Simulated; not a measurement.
# TiF2Yb3Sb3, PBE: a self-consistent calculation at fixed positions

Program: an electronic-structure code (development build), plane waves with its own PAW datasets. The cell is a stack of two films. It was generated, and needn't be a real material.

## Input

Lengths are in Å, energies in eV and positions fractional. Keys for the starting density, mixing and convergence are left out.

```yaml
crystal:
  lattice:
    - [4.04045, 0.0099, -0.009699]
    - [2.028798, 3.465996, -0.006834]
    - [-0.03704, -0.008751, 15.400905]
  atoms:
    - { symbol: Ti, position: [0.579625, 0.331415, 0.071754] }
    - { symbol: F, position: [0.879882, 0.761079, 0.130077] }
    - { symbol: F, position: [0.25254, 0.092364, 0.034457] }
    - { symbol: Yb, position: [0.895619, 0.908181, 0.254744] }
    - { symbol: Yb, position: [0.251685, 0.301577, 0.513831] }
    - { symbol: Yb, position: [0.581825, 0.528223, 0.776432] }
    - { symbol: Sb, position: [0.640089, 0.535578, 0.380983] }
    - { symbol: Sb, position: [0.967096, 0.951571, 0.64439] }
    - { symbol: Sb, position: [0.265978, 0.16418, 0.917649] }
kpoints:
  mp_grid: { grid: [5, 5, 2], shift: [0.5, 0.5, 0.5] }
magnetization:
  spin_polarized: false
scf:
  occupations: { method: fermi_dirac }
  lower_state_search: "off"
hamiltonian:
  pseudopotentials: { kind: paw }
  xc: pbe
basis:
  ecutwfc: 420
```

## Result

- Free energy: -64956.3992 eV per cell, -7217.3777 eV per atom (its zero depends on the PAW datasets)
- Energy extrapolated to zero smearing: -64956.1370 eV per cell
- Valence electrons: 143
- k-points at the start of the run: 25
- Spin: not polarised

Electrons near each atom are the smooth valence density's integral over a sphere (radii in Å: Ti 1.40, F 0.96, Yb 1.40, Sb 1.40). The spheres may overlap, only waves up to 11 Å⁻¹ are summed, and the values aren't ionic charges.

| Atom | Electrons |
|---|---|
| Ti 1 | 10.68 |
| F 2 | 6.75 |
| F 3 | 6.85 |
| Yb 4 | 22.22 |
| Yb 5 | 22.05 |
| Yb 6 | 22.06 |
| Sb 7 | 13.28 |
| Sb 8 | 13.27 |
| Sb 9 | 13.46 |

Long-wave Fourier components of the smooth valence density, as its integral over the cell times exp(-iG·r), in electrons:

| h k l | d, Å | Re | Im |
|---|---|---|---|
| 0 0 1 | 15.401 | -5.33 | -1.07 |
| 0 0 2 | 7.700 | -4.32 | -1.13 |
| 0 0 3 | 5.134 | -6.44 | -1.99 |
| 0 0 4 | 3.850 | 21.3 | -16.0 |
| 1 1 0 | 3.497 | 7.17 | 7.24 |
| 1 0 0 | 3.482 | -2.18 | 3.98 |
| 0 1 0 | 3.461 | -2.22 | -11.7 |
| 1 1 -1 | 3.414 | -20.7 | -11.8 |
| 1 1 1 | 3.407 | 26.5 | 0.05 |
| 1 0 -1 | 3.399 | -23.9 | 21.7 |
| 1 0 1 | 3.394 | 6.89 | -13.6 |
| 0 1 -1 | 3.378 | -2.45 | 16.2 |
| 0 1 1 | 3.376 | 20.9 | -14.7 |
| 1 1 -2 | 3.190 | -63.7 | -2.03 |

This state isn't known to be the ground state.
